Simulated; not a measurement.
# Al2F6, r2SCAN: a self-consistent calculation at fixed positions

Program: an electronic-structure code (development build), plane waves with its own PAW datasets. The cell matches entry 1010465 of the Crystallography Open Database, at 1.034 times its volume per atom.

## Input

Lengths are in Å, energies in eV and positions fractional. Keys for the starting density, mixing and convergence are left out.

```yaml
crystal:
  lattice:
    - [5.08513287, 0.0, 0.0]
    - [2.65546266, 4.33671133, 0.0]
    - [2.65546266, 1.48774263, 4.07353624]
  atoms:
    - { symbol: Al, position: [0.237, 0.237, 0.237] }
    - { symbol: Al, position: [0.763, 0.763, 0.763] }
    - { symbol: F, position: [0.43, 0.57, 0.0] }
    - { symbol: F, position: [0.0, 0.43, 0.57] }
    - { symbol: F, position: [0.57, 0.0, 0.43] }
    - { symbol: F, position: [0.07, 0.93, 0.5] }
    - { symbol: F, position: [0.5, 0.07, 0.93] }
    - { symbol: F, position: [0.93, 0.5, 0.07] }
kpoints:
  mp_grid: { grid: [5, 5, 5], shift: [0.5, 0.5, 0.5] }
magnetization:
  spin_polarized: false
scf:
  occupations: { method: methfessel_paxton, width: 0.2911 }
  lower_state_search: "off"
hamiltonian:
  pseudopotentials: { kind: paw }
  xc: r2scan
basis:
  ecutwfc: 500
```

## Result

- Free energy: -5952.1310 eV per cell, -744.0164 eV per atom (its zero depends on the PAW datasets)
- Energy extrapolated to zero smearing: -5952.1310 eV per cell
- Valence electrons: 48
- k-points at the start of the run: 19
- Spin: not polarised

Electrons near each atom are the smooth valence density's integral over a sphere (radii in Å: Al 1.40, F 0.96). The spheres may overlap, only waves up to 11 Å⁻¹ are summed, and the values aren't ionic charges.

| Atom | Electrons |
|---|---|
| Al 1 | 4.72 |
| Al 2 | 4.72 |
| F 3 | 6.81 |
| F 4 | 6.81 |
| F 5 | 6.81 |
| F 6 | 6.90 |
| F 7 | 6.90 |
| F 8 | 6.90 |

Long-wave Fourier components of the smooth valence density, as the integral over the cell of the density times exp(-iG·r), in electrons:

| h k l | d, Å | Re | Im |
|---|---|---|---|
| 1 1 1 | 4.198 | -0.26 | 0.00 |
| 0 1 0 | 4.074 | 0.10 | 0.00 |
| 0 0 1 | 4.074 | 0.10 | 0.00 |
| 1 0 0 | 4.074 | 0.10 | 0.00 |
| 0 1 1 | 3.554 | -10.9 | 0.00 |
| 1 0 1 | 3.554 | -10.9 | 0.00 |
| 1 1 0 | 3.554 | -10.9 | 0.00 |
| 1 2 1 | 2.541 | -7.89 | 0.00 |
| 1 1 2 | 2.541 | -7.89 | 0.00 |
| 2 1 1 | 2.541 | -7.89 | 0.00 |
| 0 1 -1 | 2.486 | -11.3 | 0.00 |
| 1 0 -1 | 2.486 | -11.3 | 0.00 |
| 1 -1 0 | 2.486 | -11.3 | 0.00 |
| 1 2 2 | 2.174 | 0.09 | 0.00 |

This state isn't known to be the ground state.
